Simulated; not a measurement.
# TiCa7O8, PBE +U: a self-consistent calculation at fixed positions

Program: an electronic-structure code (development build), plane waves with its own PAW datasets. The cell is a crystal's, with a point defect. It was generated, and needn't be a real material.

## Input

Lengths are in Å, energies in eV and positions fractional. Keys for the starting density, mixing and convergence are left out.

```yaml
crystal:
  lattice:
    - [0.0, 4.85290464, 4.85290464]
    - [4.85290464, 0.0, 4.85290464]
    - [4.85290464, 4.85290464, 0.0]
  atoms:
    - { symbol: Ti, position: [0.0, 0.0, 0.0], spin: 1.0 }
    - { symbol: Ca, position: [0.0, 0.0, 0.5] }
    - { symbol: Ca, position: [0.0, 0.5, 0.0] }
    - { symbol: Ca, position: [0.0, 0.5, 0.5] }
    - { symbol: Ca, position: [0.5, 0.0, 0.0] }
    - { symbol: Ca, position: [0.5, 0.0, 0.5] }
    - { symbol: Ca, position: [0.5, 0.5, 0.0] }
    - { symbol: Ca, position: [0.5, 0.5, 0.5] }
    - { symbol: O, position: [0.25, 0.25, 0.25] }
    - { symbol: O, position: [0.25, 0.25, 0.75] }
    - { symbol: O, position: [0.25, 0.75, 0.25] }
    - { symbol: O, position: [0.25, 0.75, 0.75] }
    - { symbol: O, position: [0.75, 0.25, 0.25] }
    - { symbol: O, position: [0.75, 0.25, 0.75] }
    - { symbol: O, position: [0.75, 0.75, 0.25] }
    - { symbol: O, position: [0.75, 0.75, 0.75] }
kpoints:
  mp_grid: { grid: [3, 3, 3], shift: [0.0, 0.0, 0.0] }
magnetization:
  spin_polarized: true
scf:
  occupations: { method: fermi_dirac }
hamiltonian:
  pseudopotentials: { kind: paw }
  xc: pbe
  hubbard:
    projectors: all-electron-ortho-atomic
    sites: [{ species: Ti, l: d, u_eff: 4.89 }]
basis:
  ecutwfc: 420
total_charge: 1
```

## Result

- Free energy: -19789.1057 eV per cell, -1236.8191 eV per atom (its zero depends on the PAW datasets)
- Energy extrapolated to zero smearing: -19789.1057 eV per cell
- Valence electrons: 129
- k-points at the start of the run: 14 (the crystal's symmetry wasn't imposed)
- Spin: collinear
- Total spin moment of the cell: about 1.0 μB

Electrons near each atom are the smooth valence density's integral over a sphere (radii in Å: Ti 1.40, Ca 1.40, O 0.95). The spheres may overlap, only waves up to 11 Å⁻¹ are summed, and the values aren't ionic charges. The spin moments are the program's own, from other spheres that don't overlap.

| Atom | Electrons | Spin moment, μB |
|---|---|---|
| Ti 1 | 10.23 | 0.87 |
| Ca 2 | 8.59 | 0.00 |
| Ca 3 | 8.59 | 0.00 |
| Ca 4 | 8.59 | 0.00 |
| Ca 5 | 8.59 | 0.00 |
| Ca 6 | 8.59 | 0.00 |
| Ca 7 | 8.59 | 0.00 |
| Ca 8 | 8.55 | 0.00 |
| O 9 | 5.63 | 0.00 |
| O 10 | 5.62 | -0.02 |
| O 11 | 5.62 | -0.02 |
| O 12 | 5.62 | -0.01 |
| O 13 | 5.62 | -0.01 |
| O 14 | 5.62 | -0.02 |
| O 15 | 5.62 | -0.02 |
| O 16 | 5.63 | 0.00 |

Eigenvalues of the Hubbard occupation matrices (spin up; spin down):

- Ti 1 3d: 0.07 0.08 0.20 0.22 1.00; 0.04 0.06 0.06 0.17 0.17

Long-wave Fourier components of the smooth valence density, as its integral over the cell times exp(-iG·r), in electrons:

| h k l | d, Å | Re | Im |
|---|---|---|---|
| 0 0 1 | 5.604 | 1.78 | 0.00 |
| 0 1 0 | 5.604 | 1.78 | 0.00 |
| 1 0 0 | 5.604 | 1.76 | 0.00 |
| 1 1 1 | 5.604 | 1.76 | 0.00 |
| 0 1 1 | 4.853 | 1.46 | 0.00 |
| 1 0 1 | 4.853 | 1.53 | 0.00 |
| 1 1 0 | 4.853 | 1.53 | 0.00 |
| 0 1 -1 | 3.432 | 1.64 | 0.00 |
| 1 0 -1 | 3.432 | 1.51 | 0.00 |
| 1 1 2 | 3.432 | 1.51 | 0.00 |
| 1 2 1 | 3.432 | 1.51 | 0.00 |
| 1 -1 0 | 3.432 | 1.52 | 0.00 |
| 2 1 1 | 3.432 | 1.46 | 0.00 |
| 0 1 2 | 2.926 | 1.39 | 0.00 |

This state isn't known to be the ground state.
